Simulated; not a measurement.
# Pd10Sc6, PBE: a self-consistent calculation at fixed positions

Program: an electronic-structure code (development build), plane waves with its own PAW datasets. The cell is a known structure type with other elements put in, then strained and with its atoms displaced. It was generated, and needn't be a real material.

## Input

Lengths are in Å, energies in eV and positions fractional. Keys for the starting density, mixing and convergence are left out.

```yaml
crystal:
  lattice:
    - [-0.273297, 5.818668, 0.086913]
    - [5.630423, -3.119169, 4.248905]
    - [5.116835, 2.569009, -3.926723]
  atoms:
    - { symbol: Pd, position: [0.232349, 0.488659, 0.001716] }
    - { symbol: Pd, position: [0.226738, 0.987635, 0.521233] }
    - { symbol: Pd, position: [0.751215, 0.509841, 0.995011] }
    - { symbol: Pd, position: [0.761813, 0.002929, 0.493946] }
    - { symbol: Pd, position: [0.732809, 0.094444, 0.109959] }
    - { symbol: Pd, position: [0.293953, 0.904569, 0.880009] }
    - { symbol: Pd, position: [0.781658, 0.606395, 0.606927] }
    - { symbol: Pd, position: [0.230245, 0.403671, 0.397482] }
    - { symbol: Sc, position: [0.262055, 0.252558, 0.759625] }
    - { symbol: Sc, position: [0.763345, 0.75866, 0.217357] }
    - { symbol: Pd, position: [0.264128, 0.754172, 0.247357] }
    - { symbol: Pd, position: [0.760389, 0.255272, 0.753052] }
    - { symbol: Sc, position: [0.293525, 0.139081, 0.147462] }
    - { symbol: Sc, position: [0.693023, 0.851696, 0.866377] }
    - { symbol: Sc, position: [0.244583, 0.657458, 0.628328] }
    - { symbol: Sc, position: [0.787308, 0.358175, 0.362527] }
kpoints:
  mp_grid: { grid: [4, 3, 3], shift: [0.5, 0.0, 0.5] }
magnetization:
  spin_polarized: false
scf:
  occupations: { method: fermi_dirac }
  lower_state_search: "off"
hamiltonian:
  pseudopotentials: { kind: paw }
  xc: pbe
basis:
  ecutwfc: 420
```

## Result

- Free energy: -82554.2216 eV per cell, -5159.6389 eV per atom (its zero depends on the PAW datasets)
- Energy extrapolated to zero smearing: -82554.0803 eV per cell
- Valence electrons: 246
- k-points at the start of the run: 18
- Spin: not polarised

Electrons near each atom are the smooth valence density's integral over a sphere (radii in Å: Pd 1.40, Sc 1.40). The spheres may overlap, only waves up to 11 Å⁻¹ are summed, and the values aren't ionic charges.

| Atom | Electrons |
|---|---|
| Pd 1 | 17.42 |
| Pd 2 | 17.44 |
| Pd 3 | 17.43 |
| Pd 4 | 17.42 |
| Pd 5 | 17.51 |
| Pd 6 | 17.53 |
| Pd 7 | 17.46 |
| Pd 8 | 17.47 |
| Sc 9 | 9.71 |
| Sc 10 | 9.76 |
| Pd 11 | 17.57 |
| Pd 12 | 17.53 |
| Sc 13 | 9.77 |
| Sc 14 | 9.92 |
| Sc 15 | 9.85 |
| Sc 16 | 9.80 |

Long-wave Fourier components of the smooth valence density, as its integral over the cell times exp(-iG·r), in electrons:

| h k l | d, Å | Re | Im |
|---|---|---|---|
| 0 1 0 | 6.734 | 1.64 | 2.65 |
| 0 0 1 | 6.346 | 1.19 | 2.30 |
| 0 1 1 | 5.347 | -4.56 | -0.19 |
| 1 -1 0 | 5.321 | -24.6 | 3.50 |
| 1 0 1 | 4.895 | -24.5 | 1.89 |
| 1 0 0 | 4.822 | 0.90 | 0.10 |
| 1 -1 1 | 4.665 | 6.49 | 0.16 |
| 0 1 -1 | 4.124 | -12.3 | -0.91 |
| 1 -2 0 | 3.734 | -22.9 | 1.41 |
| 1 -1 -1 | 3.667 | -25.6 | 2.33 |
| 1 1 1 | 3.500 | 16.8 | -2.09 |
| 0 2 0 | 3.367 | 20.6 | 4.05 |
| 0 2 1 | 3.348 | -1.62 | -1.83 |
| 1 0 2 | 3.331 | 25.1 | -0.63 |

This state isn't known to be the ground state.
